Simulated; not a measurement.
# Re, a composed functional: a self-consistent calculation at fixed positions

Program: an electronic-structure code (development build), plane waves with its own PAW datasets. The system is an isolated atom, molecule or cluster in a periodic box.

## Input

Lengths are in Å, energies in eV and positions fractional. Keys for the starting density, mixing and convergence are left out.

```yaml
crystal:
  lattice:
    - [7.511292, 0.0, 0.0]
    - [0.0, 7.511292, 0.0]
    - [0.0, 0.0, 7.511292]
  atoms:
    - { symbol: Re, position: [0.5, 0.5, 0.5], spin: 5.0 }
kpoints:
  mp_grid: { grid: [1, 1, 1], shift: [0.0, 0.0, 0.0] }
magnetization:
  spin_polarized: true
scf:
  occupations: { method: gaussian, width: 0.0572 }
hamiltonian:
  pseudopotentials: { kind: paw }
  xc: { exchange: slater, correlation: lyp }
basis:
  ecutwfc: 420
```

## Result

- Free energy: -10496.9283 eV per cell, -10496.9283 eV per atom (its zero depends on the PAW datasets)
- Energy extrapolated to zero smearing: -10496.9283 eV per cell
- Valence electrons: 15
- k-points at the start of the run: 1
- Spin: collinear
- Total spin moment of the cell: about 5.0 μB

Electrons near each atom are the smooth valence density's integral over a sphere (radii in Å: Re 1.40). The spheres may overlap, only waves up to 11 Å⁻¹ are summed, and the values aren't ionic charges. The spin moments are the program's own, from other spheres that don't overlap.

| Atom | Electrons | Spin moment, μB |
|---|---|---|
| Re 1 | 12.89 | 5.01 |

Long-wave Fourier components of the smooth valence density, as its integral over the cell times exp(-iG·r), in electrons:

| h k l | d, Å | Re | Im |
|---|---|---|---|
| 0 0 1 | 7.511 | -13.3 | 0.00 |
| 0 1 0 | 7.511 | -13.3 | 0.00 |
| 1 0 0 | 7.511 | -13.3 | 0.00 |
| 0 1 1 | 5.311 | 12.0 | 0.00 |
| 0 1 -1 | 5.311 | 12.0 | 0.00 |
| 1 0 1 | 5.311 | 12.0 | 0.00 |
| 1 0 -1 | 5.311 | 12.0 | 0.00 |
| 1 1 0 | 5.311 | 12.0 | 0.00 |
| 1 -1 0 | 5.311 | 12.0 | 0.00 |
| 1 1 1 | 4.337 | -10.8 | 0.00 |
| 1 1 -1 | 4.337 | -10.8 | 0.00 |
| 1 -1 1 | 4.337 | -10.8 | 0.00 |
| 1 -1 -1 | 4.337 | -10.8 | 0.00 |
| 0 0 2 | 3.756 | 9.90 | 0.00 |

This state isn't known to be the ground state.
